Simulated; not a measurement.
# O4As2Na2, PBE: a self-consistent calculation at fixed positions

Program: an electronic-structure code (development build), plane waves with its own PAW datasets. The cell is a known structure type with other elements put in, at an estimated volume. It was generated, and needn't be a real material.

## Input

Lengths are in Å, energies in eV and positions fractional. Keys for the starting density, mixing and convergence are left out.

```yaml
crystal:
  lattice:
    - [0.0, 3.622195, 3.622195]
    - [3.622195, 0.0, 3.622195]
    - [3.622195, 3.622195, 0.0]
  atoms:
    - { symbol: O, position: [0.125, 0.125, 0.125] }
    - { symbol: O, position: [0.625, 0.125, 0.125] }
    - { symbol: O, position: [0.125, 0.125, 0.625] }
    - { symbol: O, position: [0.125, 0.625, 0.125] }
    - { symbol: As, position: [0.0, 0.0, 0.0] }
    - { symbol: As, position: [0.25, 0.25, 0.25] }
    - { symbol: Na, position: [0.5, 0.5, 0.5] }
    - { symbol: Na, position: [0.75, 0.75, 0.75] }
kpoints:
  mp_grid: { grid: [4, 4, 4], shift: [0.0, 0.0, 0.0] }
magnetization:
  spin_polarized: false
scf:
  occupations: { method: methfessel_paxton, width: 0.0636 }
  lower_state_search: "off"
hamiltonian:
  pseudopotentials: { kind: paw }
  xc: pbe
basis:
  ecutwfc: 420
```

## Result

- Free energy: -14935.0679 eV per cell, -1866.8835 eV per atom (its zero depends on the PAW datasets)
- Energy extrapolated to zero smearing: -14935.0679 eV per cell
- Valence electrons: 72
- k-points at the start of the run: 8
- Spin: not polarised

Electrons near each atom are the smooth valence density's integral over a sphere (radii in Å: O 0.95, As 1.40, Na 1.40). The spheres may overlap, only waves up to 11 Å⁻¹ are summed, and the values aren't ionic charges.

| Atom | Electrons |
|---|---|
| O 1 | 6.28 |
| O 2 | 6.28 |
| O 3 | 6.28 |
| O 4 | 6.28 |
| As 5 | 18.97 |
| As 6 | 18.97 |
| Na 7 | 8.49 |
| Na 8 | 8.49 |

Long-wave Fourier components of the smooth valence density, as the integral over the cell of the density times exp(-iG·r), in electrons:

| h k l | d, Å | Re | Im |
|---|---|---|---|
| 0 0 1 | 4.183 | 11.4 | -11.4 |
| 0 1 0 | 4.183 | 11.4 | -11.4 |
| 1 0 0 | 4.183 | 11.4 | -11.4 |
| 1 1 1 | 4.183 | 11.4 | 11.4 |
| 0 1 -1 | 2.561 | 30.1 | 0.00 |
| 1 0 -1 | 2.561 | 30.1 | 0.00 |
| 1 1 2 | 2.561 | 30.1 | 0.00 |
| 1 2 1 | 2.561 | 30.1 | 0.00 |
| 1 -1 0 | 2.561 | 30.1 | 0.00 |
| 2 1 1 | 2.561 | 30.1 | 0.00 |
| 0 1 2 | 2.184 | -2.72 | -2.72 |
| 0 2 1 | 2.184 | -2.72 | -2.72 |
| 1 0 2 | 2.184 | -2.72 | -2.72 |
| 2 0 1 | 2.184 | -2.72 | -2.72 |

This state isn't known to be the ground state.
